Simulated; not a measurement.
# GaDy, PBE: a self-consistent calculation at fixed positions

Program: an electronic-structure code (development build), plane waves with its own PAW datasets. The cell is a known structure type with other elements put in, at an estimated volume. It was generated, and needn't be a real material.

## Input

Lengths are in Å, energies in eV and positions fractional. Keys for the starting density, mixing and convergence are left out.

```yaml
crystal:
  lattice:
    - [3.504365, 0.0, 0.0]
    - [0.0, 3.504365, 0.0]
    - [0.0, 0.0, 4.043103]
  atoms:
    - { symbol: Ga, position: [0.0, 0.0, 0.0] }
    - { symbol: Dy, position: [0.5, 0.5, 0.5] }
kpoints:
  mp_grid: { grid: [5, 5, 5], shift: [0.5, 0.5, 0.5] }
magnetization:
  spin_polarized: false
scf:
  occupations: { method: fermi_dirac }
  lower_state_search: "off"
hamiltonian:
  pseudopotentials: { kind: paw }
  xc: pbe
basis:
  ecutwfc: 420
```

## Result

- Free energy: -14386.0243 eV per cell, -7193.0121 eV per atom (its zero depends on the PAW datasets)
- Energy extrapolated to zero smearing: -14385.6516 eV per cell
- Valence electrons: 33
- k-points at the start of the run: 18
- Spin: not polarised

Electrons near each atom are the smooth valence density's integral over a sphere (radii in Å: Ga 1.40, Dy 1.40). The spheres may overlap, only waves up to 11 Å⁻¹ are summed, and the values aren't ionic charges.

| Atom | Electrons |
|---|---|
| Ga 1 | 11.90 |
| Dy 2 | 17.89 |

Long-wave Fourier components of the smooth valence density, as the integral over the cell of the density times exp(-iG·r), in electrons:

| h k l | d, Å | Re | Im |
|---|---|---|---|
| 0 0 1 | 4.043 | -4.61 | 0.00 |
| 0 1 0 | 3.504 | -4.11 | 0.00 |
| 1 0 0 | 3.504 | -4.11 | 0.00 |
| 0 1 1 | 2.648 | 19.9 | 0.00 |
| 0 1 -1 | 2.648 | 19.9 | 0.00 |
| 1 0 1 | 2.648 | 19.9 | 0.00 |
| 1 0 -1 | 2.648 | 19.9 | 0.00 |
| 1 1 0 | 2.478 | 19.0 | 0.00 |
| 1 -1 0 | 2.478 | 19.0 | 0.00 |
| 1 1 1 | 2.113 | -2.21 | 0.00 |
| 1 1 -1 | 2.113 | -2.21 | 0.00 |
| 1 -1 1 | 2.113 | -2.21 | 0.00 |
| 1 -1 -1 | 2.113 | -2.21 | 0.00 |
| 0 0 2 | 2.022 | 15.8 | 0.00 |

This state isn't known to be the ground state. Spin polarisation was switched off, and a magnetic state may lie much lower.
